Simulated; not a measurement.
# PdLi11Cl12, r2SCAN +U: a self-consistent calculation at fixed positions

Program: an electronic-structure code (development build), plane waves with its own PAW datasets. The cell is a crystal's, with a point defect. It was generated, and needn't be a real material.

## Input

Lengths are in Å, energies in eV and positions fractional. Keys for the starting density, mixing and convergence are left out.

```yaml
crystal:
  lattice:
    - [0.0, 5.09076018, 5.09076018]
    - [5.09076018, 0.0, 5.09076018]
    - [7.63614027, 7.63614027, 0.0]
  atoms:
    - { symbol: Pd, position: [0.0, 0.0, 0.0], spin: 2.0 }
    - { symbol: Li, position: [0.0, 0.0, 0.333333333] }
    - { symbol: Li, position: [0.0, 0.0, 0.666666667] }
    - { symbol: Li, position: [0.0, 0.5, 0.0] }
    - { symbol: Li, position: [0.0, 0.5, 0.333333333] }
    - { symbol: Li, position: [0.0, 0.5, 0.666666667] }
    - { symbol: Li, position: [0.5, 0.0, 0.0] }
    - { symbol: Li, position: [0.5, 0.0, 0.333333333] }
    - { symbol: Li, position: [0.5, 0.0, 0.666666667] }
    - { symbol: Li, position: [0.5, 0.5, 0.0] }
    - { symbol: Li, position: [0.5, 0.5, 0.333333333] }
    - { symbol: Li, position: [0.5, 0.5, 0.666666667] }
    - { symbol: Cl, position: [0.25, 0.25, 0.166666667] }
    - { symbol: Cl, position: [0.25, 0.25, 0.5] }
    - { symbol: Cl, position: [0.25, 0.25, 0.833333333] }
    - { symbol: Cl, position: [0.25, 0.75, 0.166666667] }
    - { symbol: Cl, position: [0.25, 0.75, 0.5] }
    - { symbol: Cl, position: [0.25, 0.75, 0.833333333] }
    - { symbol: Cl, position: [0.75, 0.25, 0.166666667] }
    - { symbol: Cl, position: [0.75, 0.25, 0.5] }
    - { symbol: Cl, position: [0.75, 0.25, 0.833333333] }
    - { symbol: Cl, position: [0.75, 0.75, 0.166666667] }
    - { symbol: Cl, position: [0.75, 0.75, 0.5] }
    - { symbol: Cl, position: [0.75, 0.75, 0.833333333] }
kpoints:
  mp_grid: { grid: [3, 3, 2], shift: [0.0, 0.0, 0.5] }
magnetization:
  spin_polarized: true
scf:
  occupations: { method: fermi_dirac }
hamiltonian:
  pseudopotentials: { kind: paw }
  xc: r2scan
  hubbard:
    projectors: all-electron-ortho-atomic
    sites: [{ species: Pd, l: d, u_eff: 4.63 }]
basis:
  ecutwfc: 500
total_charge: 1
```

## Result

- Free energy: -22293.4298 eV per cell, -928.8929 eV per atom (its zero depends on the PAW datasets)
- Energy extrapolated to zero smearing: -22293.4297 eV per cell
- Valence electrons: 134
- k-points at the start of the run: 6
- Spin: collinear
- Total spin moment of the cell: about 2.0 μB

Electrons near each atom are the smooth valence density's integral over a sphere (radii in Å: Pd 1.40, Li 1.40, Cl 1.28). The spheres may overlap, only waves up to 11 Å⁻¹ are summed, and the values aren't ionic charges. The spin moments are the program's own, from other spheres that don't overlap.

| Atom | Electrons | Spin moment, μB |
|---|---|---|
| Pd 1 | 16.86 | 1.36 |
| Li 2 | 2.66 | 0.00 |
| Li 3 | 2.66 | 0.00 |
| Li 4 | 2.67 | 0.00 |
| Li 5 | 2.66 | 0.00 |
| Li 6 | 2.66 | 0.00 |
| Li 7 | 2.67 | 0.00 |
| Li 8 | 2.66 | 0.00 |
| Li 9 | 2.66 | 0.00 |
| Li 10 | 2.67 | 0.00 |
| Li 11 | 2.65 | 0.01 |
| Li 12 | 2.65 | 0.01 |
| Cl 13 | 6.28 | 0.00 |
| Cl 14 | 6.28 | 0.00 |
| Cl 15 | 6.28 | 0.08 |
| Cl 16 | 6.28 | 0.08 |
| Cl 17 | 6.28 | 0.01 |
| Cl 18 | 6.28 | 0.08 |
| Cl 19 | 6.28 | 0.08 |
| Cl 20 | 6.28 | 0.01 |
| Cl 21 | 6.28 | 0.08 |
| Cl 22 | 6.28 | 0.08 |
| Cl 23 | 6.28 | 0.00 |
| Cl 24 | 6.28 | 0.00 |

Eigenvalues of the Hubbard occupation matrices (spin up; spin down):

- Pd 1 4d: 0.99 0.99 1.00 1.00 1.00; 0.34 0.34 1.00 1.00 1.00

Long-wave Fourier components of the smooth valence density, as its integral over the cell times exp(-iG·r), in electrons:

| h k l | d, Å | Re | Im |
|---|---|---|---|
| 0 0 1 | 8.818 | 14.0 | 0.00 |
| 1 1 1 | 6.235 | 13.4 | 0.00 |
| 0 1 0 | 5.878 | 13.3 | 0.00 |
| 0 1 1 | 5.878 | 13.1 | 0.00 |
| 1 0 0 | 5.878 | 13.3 | 0.00 |
| 1 0 1 | 5.878 | 13.1 | 0.00 |
| 1 1 0 | 5.091 | 12.6 | 0.00 |
| 1 1 2 | 5.091 | 12.8 | 0.00 |
| 0 0 2 | 4.409 | 12.4 | 0.00 |
| 0 1 2 | 4.277 | 11.8 | 0.00 |
| 0 1 -1 | 4.277 | 12.1 | 0.00 |
| 1 0 2 | 4.277 | 11.8 | 0.00 |
| 1 0 -1 | 4.277 | 12.1 | 0.00 |
| 1 1 -1 | 3.600 | 10.9 | 0.00 |

This state isn't known to be the ground state.
